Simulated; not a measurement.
# F6YCs2Na, PBE: a self-consistent calculation at fixed positions

Program: an electronic-structure code (development build), plane waves with its own PAW datasets. The cell is strained, with displaced atoms. It was generated, and needn't be a real material.

## Input

Lengths are in Å, energies in eV and positions fractional. Keys for the starting density, mixing and convergence are left out.

```yaml
crystal:
  lattice:
    - [0.007836, 4.378013, 4.425113]
    - [4.462217, 0.027601, 4.405347]
    - [4.471756, 4.367786, 0.018063]
  atoms:
    - { symbol: F, position: [0.757343, 0.290717, 0.197522] }
    - { symbol: F, position: [0.210423, 0.732253, 0.305247] }
    - { symbol: F, position: [0.265244, 0.762635, 0.746895] }
    - { symbol: F, position: [0.78747, 0.231521, 0.781251] }
    - { symbol: F, position: [0.282355, 0.226159, 0.702435] }
    - { symbol: F, position: [0.741169, 0.710385, 0.286802] }
    - { symbol: "Y", position: [0.012084, 0.972104, 0.992287] }
    - { symbol: Cs, position: [0.196785, 0.312292, 0.192898] }
    - { symbol: Cs, position: [0.782643, 0.757466, 0.751784] }
    - { symbol: Na, position: [0.499872, 0.548119, 0.49105] }
kpoints:
  mp_grid: { grid: [4, 4, 4], shift: [0.5, 0.0, 0.0] }
magnetization:
  spin_polarized: false
scf:
  occupations: { method: fermi_dirac }
  lower_state_search: "off"
hamiltonian:
  pseudopotentials: { kind: paw }
  xc: pbe
basis:
  ecutwfc: 420
```

## Result

- Free energy: -21540.8532 eV per cell, -2154.0853 eV per atom (its zero depends on the PAW datasets)
- Energy extrapolated to zero smearing: -21540.8532 eV per cell
- Valence electrons: 80
- k-points at the start of the run: 32
- Spin: not polarised

Electrons near each atom are the smooth valence density's integral over a sphere (radii in Å: F 0.96, Y 1.40, Cs 1.40, Na 1.40). The spheres may overlap, only waves up to 11 Å⁻¹ are summed, and the values aren't ionic charges.

| Atom | Electrons |
|---|---|
| F 1 | 6.70 |
| F 2 | 6.72 |
| F 3 | 6.77 |
| F 4 | 6.78 |
| F 5 | 6.69 |
| F 6 | 6.76 |
| Y 7 | 9.28 |
| Cs 8 | 6.74 |
| Cs 9 | 6.73 |
| Na 10 | 9.06 |

Long-wave Fourier components of the smooth valence density, as its integral over the cell times exp(-iG·r), in electrons:

| h k l | d, Å | Re | Im |
|---|---|---|---|
| 1 1 1 | 5.112 | 1.42 | 2.63 |
| 1 0 0 | 5.100 | 4.35 | -0.24 |
| 0 0 1 | 5.083 | -0.19 | 0.73 |
| 0 1 0 | 5.069 | -3.43 | 4.16 |
| 0 1 1 | 4.463 | 16.0 | 1.09 |
| 1 1 0 | 4.406 | 16.4 | -3.01 |
| 1 0 1 | 4.359 | 18.8 | 2.16 |
| 1 0 -1 | 3.136 | 7.79 | 5.06 |
| 1 2 1 | 3.135 | 6.90 | -4.89 |
| 1 1 2 | 3.125 | 7.02 | 6.39 |
| 1 -1 0 | 3.112 | 6.18 | -0.69 |
| 2 1 1 | 3.112 | 7.13 | -1.78 |
| 0 1 -1 | 3.086 | 6.51 | -13.7 |
| 1 2 2 | 2.687 | 2.16 | 5.69 |

This state isn't known to be the ground state.
